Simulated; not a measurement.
# Pt, HSE06: a self-consistent calculation at fixed positions

Program: an electronic-structure code (development build), plane waves with its own PAW datasets. The system is an isolated atom, molecule or cluster in a periodic box.

## Input

Lengths are in Å, energies in eV and positions fractional. Keys for the starting density, mixing and convergence are left out.

```yaml
crystal:
  lattice:
    - [9.1333, 0.0, 0.0]
    - [0.0, 9.1333, 0.0]
    - [0.0, 0.0, 9.1333]
  atoms:
    - { symbol: Pt, position: [0.5, 0.5, 0.5], spin: 2.0 }
kpoints:
  mp_grid: { grid: [1, 1, 1], shift: [0, 0, 0] }
magnetization:
  spin_polarized: true
scf:
  occupations: { method: gaussian, width: 0.1892 }
hamiltonian:
  pseudopotentials: { kind: paw }
  xc: hse06
basis:
  ecutwfc: 420
```

## Result

- Free energy: -12520.2572 eV per cell, -12520.2572 eV per atom (its zero depends on the PAW datasets)
- Energy extrapolated to zero smearing: -12520.2572 eV per cell
- Valence electrons: 18
- k-points at the start of the run: 1
- Spin: collinear
- Total spin moment of the cell: about 2.0 μB

Electrons near each atom are the smooth valence density's integral over a sphere (radii in Å: Pt 1.40). The spheres may overlap, only waves up to 11 Å⁻¹ are summed, and the values aren't ionic charges. The spin moments are the program's own, from other spheres that don't overlap.

| Atom | Electrons | Spin moment, μB |
|---|---|---|
| Pt 1 | 16.48 | 2.00 |

Long-wave Fourier components of the smooth valence density, as its integral over the cell times exp(-iG·r), in electrons:

| h k l | d, Å | Re | Im |
|---|---|---|---|
| 0 0 1 | 9.133 | -16.9 | 0.00 |
| 0 1 0 | 9.133 | -16.9 | 0.00 |
| 1 0 0 | 9.133 | -16.9 | 0.00 |
| 0 1 1 | 6.458 | 16.0 | 0.00 |
| 0 1 -1 | 6.458 | 16.0 | 0.00 |
| 1 0 1 | 6.458 | 16.0 | 0.00 |
| 1 0 -1 | 6.458 | 15.9 | 0.00 |
| 1 1 0 | 6.458 | 16.0 | 0.00 |
| 1 -1 0 | 6.458 | 16.0 | 0.00 |
| 1 1 1 | 5.273 | -15.1 | 0.00 |
| 1 1 -1 | 5.273 | -15.0 | 0.00 |
| 1 -1 1 | 5.273 | -15.1 | 0.00 |
| 1 -1 -1 | 5.273 | -15.0 | 0.00 |
| 0 0 2 | 4.567 | 14.3 | 0.00 |

This state isn't known to be the ground state.
